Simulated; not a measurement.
# Cu2F4Mn3ZnN, r2SCAN +U: a self-consistent calculation at fixed positions

Program: an electronic-structure code (development build), plane waves with its own PAW datasets. The cell is a stack of two films. It was generated, and needn't be a real material.

## Input

Lengths are in Å, energies in eV and positions fractional. Keys for the starting density, mixing and convergence are left out.

```yaml
crystal:
  lattice:
    - [3.612014, 0.009822, 0.034414]
    - [-0.011481, -4.246788, 0.017593]
    - [0.087247, -0.038156, 9.221022]
  atoms:
    - { symbol: Cu, position: [0.885063, 0.476513, 0.11983], spin: 1.0 }
    - { symbol: Cu, position: [0.331175, 0.998375, 0.361082], spin: 1.0 }
    - { symbol: F, position: [0.912768, 0.806036, 0.267358] }
    - { symbol: F, position: [0.310882, 0.304144, 0.224741] }
    - { symbol: F, position: [0.743144, 0.190336, 0.466905] }
    - { symbol: F, position: [0.470267, 0.699594, 0.015976] }
    - { symbol: Mn, position: [0.037973, 0.447396, 0.831564], spin: 4.5 }
    - { symbol: Mn, position: [0.556871, 0.950976, 0.841094], spin: 4.5 }
    - { symbol: Mn, position: [0.033074, 0.948138, 0.620897], spin: 4.5 }
    - { symbol: Zn, position: [0.558021, 0.467116, 0.60945] }
    - { symbol: "N", position: [0.032316, 0.95677, 0.832541] }
kpoints:
  mp_grid: { grid: [5, 4, 2], shift: [0.5, 0.0, 0.5] }
magnetization:
  spin_polarized: true
scf:
  occupations: { method: fermi_dirac }
hamiltonian:
  pseudopotentials: { kind: paw }
  xc: r2scan
  hubbard:
    projectors: all-electron-ortho-atomic
    sites:
      - { species: Cu, l: d, u_eff: 6.43 }
      - { species: Mn, l: d, u_eff: 4.45 }
basis:
  ecutwfc: 500
```

## Result

- Free energy: -31916.2078 eV per cell, -2901.4734 eV per atom (its zero depends on the PAW datasets)
- Energy extrapolated to zero smearing: -31916.1826 eV per cell
- Valence electrons: 128
- k-points at the start of the run: 20
- Spin: collinear
- Total spin moment of the cell: about 4.3 μB

Electrons near each atom are the smooth valence density's integral over a sphere (radii in Å: Cu 1.40, F 0.96, Mn 1.40, Zn 1.40, N 1.02). The spheres may overlap, only waves up to 11 Å⁻¹ are summed, and the values aren't ionic charges. The spin moments are the program's own, from other spheres that don't overlap.

| Atom | Electrons | Spin moment, μB |
|---|---|---|
| Cu 1 | 18.57 | -0.02 |
| Cu 2 | 18.99 | -0.21 |
| F 3 | 6.72 | -0.04 |
| F 4 | 6.77 | -0.03 |
| F 5 | 6.78 | 0.01 |
| F 6 | 6.74 | -0.02 |
| Mn 7 | 14.20 | 3.98 |
| Mn 8 | 15.38 | -3.26 |
| Mn 9 | 14.42 | 3.76 |
| Zn 10 | 11.57 | -0.01 |
| N 11 | 5.31 | -0.02 |

Long-wave Fourier components of the smooth valence density, as its integral over the cell times exp(-iG·r), in electrons:

| h k l | d, Å | Re | Im |
|---|---|---|---|
| 0 0 1 | 9.220 | 0.04 | 3.25 |
| 0 0 2 | 4.610 | -13.6 | 3.68 |
| 0 1 0 | 4.247 | 6.60 | 0.74 |
| 0 1 1 | 3.869 | -28.6 | 10.3 |
| 0 1 -1 | 3.845 | -20.5 | 4.03 |
| 1 0 0 | 3.611 | 7.73 | 0.48 |
| 1 0 1 | 3.385 | 1.79 | 9.41 |
| 1 0 -1 | 3.341 | 12.4 | 6.10 |
| 0 1 2 | 3.136 | -6.44 | 33.5 |
| 0 1 -2 | 3.110 | -4.16 | -33.3 |
| 0 0 3 | 3.073 | -9.84 | 2.83 |
| 1 0 2 | 2.869 | 7.64 | -5.45 |
| 1 0 -2 | 2.817 | -26.9 | 23.5 |
| 1 -1 0 | 2.759 | -11.6 | -15.9 |

This state isn't known to be the ground state.
